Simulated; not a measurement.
# SnPt3, PBE: a self-consistent calculation at fixed positions

Program: an electronic-structure code (development build), plane waves with its own PAW datasets. The cell is a known structure type with other elements put in, at an estimated volume. It was generated, and needn't be a real material.

## Input

Lengths are in Å, energies in eV and positions fractional. Keys for the starting density, mixing and convergence are left out.

```yaml
crystal:
  lattice:
    - [3.940828, 0.0, 0.0]
    - [0.0, 3.940828, 0.0]
    - [0.0, 0.0, 3.940828]
  atoms:
    - { symbol: Sn, position: [0.0, 0.0, 0.0] }
    - { symbol: Pt, position: [0.0, 0.5, 0.5] }
    - { symbol: Pt, position: [0.5, 0.0, 0.5] }
    - { symbol: Pt, position: [0.5, 0.5, 0.0] }
kpoints:
  mp_grid: { grid: [5, 5, 5], shift: [0.0, 0.0, 0.0] }
magnetization:
  spin_polarized: false
scf:
  occupations: { method: methfessel_paxton, width: 0.016 }
  lower_state_search: "off"
hamiltonian:
  pseudopotentials: { kind: paw }
  xc: pbe
basis:
  ecutwfc: 420
```

## Result

- Free energy: -43594.3838 eV per cell, -10898.5960 eV per atom (its zero depends on the PAW datasets)
- Energy extrapolated to zero smearing: -43594.3837 eV per cell
- Valence electrons: 68
- k-points at the start of the run: 10
- Spin: not polarised

Electrons near each atom are the smooth valence density's integral over a sphere (radii in Å: Sn 1.40, Pt 1.40). The spheres may overlap, only waves up to 11 Å⁻¹ are summed, and the values aren't ionic charges.

| Atom | Electrons |
|---|---|
| Sn 1 | 12.52 |
| Pt 2 | 17.21 |
| Pt 3 | 17.21 |
| Pt 4 | 17.21 |

Long-wave Fourier components of the smooth valence density, as its integral over the cell times exp(-iG·r), in electrons:

| h k l | d, Å | Re | Im |
|---|---|---|---|
| 0 0 1 | 3.941 | -3.42 | 0.00 |
| 0 1 0 | 3.941 | -3.42 | 0.00 |
| 1 0 0 | 3.941 | -3.42 | 0.00 |
| 0 1 1 | 2.787 | -2.52 | 0.00 |
| 0 1 -1 | 2.787 | -2.52 | 0.00 |
| 1 0 1 | 2.787 | -2.52 | 0.00 |
| 1 0 -1 | 2.787 | -2.52 | 0.00 |
| 1 1 0 | 2.787 | -2.52 | 0.00 |
| 1 -1 0 | 2.787 | -2.52 | 0.00 |
| 1 1 1 | 2.275 | 29.6 | 0.00 |
| 1 1 -1 | 2.275 | 29.6 | 0.00 |
| 1 -1 1 | 2.275 | 29.6 | 0.00 |
| 1 -1 -1 | 2.275 | 29.6 | 0.00 |
| 0 0 2 | 1.970 | 23.7 | 0.00 |

This state isn't known to be the ground state.
